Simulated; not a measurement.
# Ag5Sm, PBE: a self-consistent calculation at fixed positions

Program: an electronic-structure code (development build), plane waves with its own PAW datasets. The cell is a known structure type with other elements put in, then strained and with its atoms displaced. It was generated, and needn't be a real material.

## Input

Lengths are in Å, energies in eV and positions fractional. Keys for the starting density, mixing and convergence are left out.

```yaml
crystal:
  lattice:
    - [5.591091, 0.002628, -0.007189]
    - [-2.793269, 4.895331, -0.015533]
    - [-0.005898, -0.018121, 4.595088]
  atoms:
    - { symbol: Ag, position: [0.357952, 0.683915, 0.015994] }
    - { symbol: Ag, position: [0.659869, 0.338458, 0.017048] }
    - { symbol: Sm, position: [0.011374, 0.023219, 0.028195] }
    - { symbol: Ag, position: [0.510715, 0.007328, 0.510593] }
    - { symbol: Ag, position: [0.508394, 0.486872, 0.464946] }
    - { symbol: Ag, position: [0.014713, 0.51634, 0.481758] }
kpoints:
  mp_grid: { grid: [4, 4, 4], shift: [0.0, 0.0, 0.0] }
magnetization:
  spin_polarized: false
scf:
  occupations: { method: fermi_dirac }
  lower_state_search: "off"
hamiltonian:
  pseudopotentials: { kind: paw }
  xc: pbe
basis:
  ecutwfc: 420
```

## Result

- Free energy: -46193.2180 eV per cell, -7698.8697 eV per atom (its zero depends on the PAW datasets)
- Energy extrapolated to zero smearing: -46192.7291 eV per cell
- Valence electrons: 111
- k-points at the start of the run: 36
- Spin: not polarised

Electrons near each atom are the smooth valence density's integral over a sphere (radii in Å: Ag 1.40, Sm 1.40). The spheres may overlap, only waves up to 11 Å⁻¹ are summed, and the values aren't ionic charges.

| Atom | Electrons |
|---|---|
| Ag 1 | 18.15 |
| Ag 2 | 18.19 |
| Sm 3 | 13.60 |
| Ag 4 | 18.14 |
| Ag 5 | 18.21 |
| Ag 6 | 18.13 |

Long-wave Fourier components of the smooth valence density, as its integral over the cell times exp(-iG·r), in electrons:

| h k l | d, Å | Re | Im |
|---|---|---|---|
| 0 1 0 | 4.896 | -19.0 | -1.14 |
| 1 0 0 | 4.857 | -22.8 | 0.62 |
| 1 -1 0 | 4.854 | -18.5 | -1.29 |
| 0 0 1 | 4.595 | -3.78 | -9.57 |
| 0 1 -1 | 3.364 | 10.1 | -5.22 |
| 1 0 -1 | 3.348 | 6.97 | -0.63 |
| 1 -1 1 | 3.340 | 10.8 | -0.55 |
| 0 1 1 | 3.338 | 9.52 | 4.92 |
| 1 -1 -1 | 3.334 | 11.6 | 4.89 |
| 1 0 1 | 3.328 | 6.92 | 0.31 |
| 1 1 0 | 2.820 | 19.8 | -0.70 |
| 1 -2 0 | 2.818 | 20.0 | 7.46 |
| 2 -1 0 | 2.796 | 19.9 | 1.19 |
| 0 2 0 | 2.448 | 26.2 | -1.73 |

This state isn't known to be the ground state.
